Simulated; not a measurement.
# F4Pb2, PBE: a self-consistent calculation at fixed positions

Program: an electronic-structure code (development build), plane waves with its own PAW datasets. The cell is a slab in vacuum. It was generated, and needn't be a real material.

## Input

Lengths are in Å, energies in eV and positions fractional. Keys for the starting density, mixing and convergence are left out.

```yaml
crystal:
  lattice:
    - [4.181757, 0.0, 0.0]
    - [2.191711, 3.499832, 0.0]
    - [0.0, 0.0, 18.805744]
  atoms:
    - { symbol: F, position: [0.566425, 0.445802, 0.133312] }
    - { symbol: F, position: [0.845753, 0.763461, 0.316658] }
    - { symbol: F, position: [0.80986, 0.794435, 0.048556] }
    - { symbol: F, position: [0.186779, 0.13405, 0.220402] }
    - { symbol: Pb, position: [0.175622, 0.142347, 0.080148] }
    - { symbol: Pb, position: [0.481009, 0.449956, 0.269982] }
kpoints:
  mp_grid: { grid: [5, 5, 1], shift: [0.0, 0.0, 0.0] }
magnetization:
  spin_polarized: false
scf:
  occupations: { method: fermi_dirac }
  lower_state_search: "off"
hamiltonian:
  pseudopotentials: { kind: paw }
  xc: pbe
basis:
  ecutwfc: 420
```

## Result

- Free energy: -27048.7548 eV per cell, -4508.1258 eV per atom (its zero depends on the PAW datasets)
- Energy extrapolated to zero smearing: -27048.7548 eV per cell
- Valence electrons: 56
- k-points at the start of the run: 13
- Spin: not polarised

Electrons near each atom are the smooth valence density's integral over a sphere (radii in Å: F 0.96, Pb 1.40). The spheres may overlap, only waves up to 11 Å⁻¹ are summed, and the values aren't ionic charges.

| Atom | Electrons |
|---|---|
| F 1 | 6.68 |
| F 2 | 6.66 |
| F 3 | 6.69 |
| F 4 | 6.67 |
| Pb 5 | 11.78 |
| Pb 6 | 11.74 |

Long-wave Fourier components of the smooth valence density, as its integral over the cell times exp(-iG·r), in electrons:

| h k l | d, Å | Re | Im |
|---|---|---|---|
| 0 0 1 | 18.806 | 20.0 | -40.7 |
| 0 0 2 | 9.403 | -11.7 | -15.8 |
| 0 0 3 | 6.269 | 6.49 | -2.33 |
| 0 0 4 | 4.701 | 4.60 | -21.1 |
| 0 0 5 | 3.761 | -15.8 | -14.0 |
| 1 1 0 | 3.635 | -1.73 | -2.72 |
| 1 1 1 | 3.569 | -4.55 | -9.05 |
| 1 1 -1 | 3.569 | -1.94 | -4.43 |
| 1 0 0 | 3.544 | -2.23 | -1.22 |
| 0 1 0 | 3.500 | -2.25 | -4.00 |
| 1 0 1 | 3.483 | -0.16 | 1.94 |
| 1 0 -1 | 3.483 | 3.98 | -7.22 |
| 0 1 1 | 3.441 | -0.44 | 0.20 |
| 0 1 -1 | 3.441 | 8.43 | -9.25 |

This state isn't known to be the ground state.
